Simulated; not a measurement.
# Pd3Tm, a composed functional: a self-consistent calculation at fixed positions

Program: an electronic-structure code (development build), plane waves with its own PAW datasets. The cell is strained, with displaced atoms. It was generated, and needn't be a real material.

## Input

Lengths are in Å, energies in eV and positions fractional. Keys for the starting density, mixing and convergence are left out.

```yaml
crystal:
  lattice:
    - [4.125512, 0.039523, -0.001358]
    - [0.039523, 4.031046, 0.02483]
    - [-0.001358, 0.02483, 4.118823]
  atoms:
    - { symbol: Pd, position: [0.000466, 0.5053, 0.528349] }
    - { symbol: Pd, position: [0.521784, 0.985059, 0.512354] }
    - { symbol: Pd, position: [0.488139, 0.521485, 0.01858] }
    - { symbol: Tm, position: [0.994213, 0.002949, 0.998449] }
kpoints:
  mp_grid: { grid: [5, 5, 5], shift: [0.0, 0.0, 0.0] }
magnetization:
  spin_polarized: false
scf:
  occupations: { method: cold, width: 0.0118 }
  lower_state_search: "off"
hamiltonian:
  pseudopotentials: { kind: paw }
  xc:
    exchange: { pbe: { weight: 1.0, kappa: 0.675, mu: 0.1133 } }
    correlation: pbe
basis:
  ecutwfc: 420
```

## Result

- Free energy: -33435.1111 eV per cell, -8358.7778 eV per atom (its zero depends on the PAW datasets)
- Energy extrapolated to zero smearing: -33435.1117 eV per cell
- Valence electrons: 77
- k-points at the start of the run: 63
- Spin: not polarised

Electrons near each atom are the smooth valence density's integral over a sphere (radii in Å: Pd 1.40, Tm 1.40). The spheres may overlap, only waves up to 11 Å⁻¹ are summed, and the values aren't ionic charges.

| Atom | Electrons |
|---|---|
| Pd 1 | 17.30 |
| Pd 2 | 17.30 |
| Pd 3 | 17.29 |
| Tm 4 | 21.05 |

Long-wave Fourier components of the smooth valence density, as its integral over the cell times exp(-iG·r), in electrons:

| h k l | d, Å | Re | Im |
|---|---|---|---|
| 1 0 0 | 4.125 | 4.33 | 1.51 |
| 0 0 1 | 4.119 | 4.34 | 2.15 |
| 0 1 0 | 4.030 | 4.22 | 3.34 |
| 1 0 -1 | 2.916 | 4.46 | -4.42 |
| 1 0 1 | 2.913 | 4.02 | 0.82 |
| 1 1 0 | 2.911 | 4.11 | 0.50 |
| 0 1 1 | 2.898 | 4.22 | 0.13 |
| 0 1 -1 | 2.863 | 4.15 | -0.51 |
| 1 -1 0 | 2.855 | 4.14 | 5.38 |
| 1 1 1 | 2.386 | 41.0 | -4.38 |
| 1 1 -1 | 2.368 | 40.9 | 2.25 |
| 1 -1 -1 | 2.357 | 40.0 | 4.05 |
| 1 -1 1 | 2.336 | 39.9 | -2.40 |
| 2 0 0 | 2.062 | 34.7 | -0.12 |

This state isn't known to be the ground state.
